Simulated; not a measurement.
# KO2, a composed functional: a self-consistent calculation at fixed positions

Program: an electronic-structure code (development build), plane waves with its own PAW datasets. The cell is a known structure type with other elements put in, then strained and with its atoms displaced. It was generated, and needn't be a real material.

## Input

Lengths are in Å, energies in eV and positions fractional. Keys for the starting density, mixing and convergence are left out.

```yaml
crystal:
  lattice:
    - [0.019366, 3.764811, -0.024509]
    - [3.772965, 0.019366, -0.012898]
    - [1.907707, 1.914021, -3.34783]
  atoms:
    - { symbol: K, position: [0.955964, 0.015868, 0.024163] }
    - { symbol: O, position: [0.584103, 0.612223, 0.804908] }
    - { symbol: O, position: [0.416501, 0.442851, 0.195237] }
kpoints:
  mp_grid: { grid: [6, 6, 5], shift: [0.0, 0.0, 0.0] }
magnetization:
  spin_polarized: false
scf:
  occupations: { method: fermi_dirac }
  lower_state_search: "off"
hamiltonian:
  pseudopotentials: { kind: paw }
  xc:
    exchange: { pbe: { weight: 1.0, kappa: 1.051, mu: 0.2319 } }
    correlation: pbesol
basis:
  ecutwfc: 420
```

## Result

- Free energy: -2684.7950 eV per cell, -894.9317 eV per atom (its zero depends on the PAW datasets)
- Energy extrapolated to zero smearing: -2684.7223 eV per cell
- Valence electrons: 21
- k-points at the start of the run: 92
- Spin: not polarised

Electrons near each atom are the smooth valence density's integral over a sphere (radii in Å: K 1.40, O 0.95). The spheres may overlap, only waves up to 11 Å⁻¹ are summed, and the values aren't ionic charges.

| Atom | Electrons |
|---|---|
| K 1 | 7.90 |
| O 2 | 5.82 |
| O 3 | 5.82 |

Long-wave Fourier components of the smooth valence density, as the integral over the cell of the density times exp(-iG·r), in electrons:

| h k l | d, Å | Re | Im |
|---|---|---|---|
| 0 0 1 | 3.329 | 8.37 | -0.84 |
| 1 0 1 | 3.295 | -1.55 | 0.70 |
| 0 1 1 | 3.292 | -1.60 | -0.15 |
| 0 1 0 | 3.273 | -2.31 | 0.81 |
| 1 0 0 | 3.259 | -2.63 | 1.51 |
| 1 1 1 | 2.679 | 12.2 | -1.26 |
| 1 -1 0 | 2.651 | 11.9 | 2.98 |
| 1 1 2 | 2.101 | 4.14 | -0.58 |
| 1 -1 1 | 2.078 | 5.01 | 1.03 |
| 1 1 0 | 2.073 | 6.00 | 0.04 |
| 1 -1 -1 | 2.069 | 4.70 | 1.93 |
| 1 0 2 | 1.923 | 5.02 | -0.08 |
| 0 1 2 | 1.919 | 4.72 | -1.45 |
| 0 1 -1 | 1.907 | 3.93 | -0.09 |

This state isn't known to be the ground state.
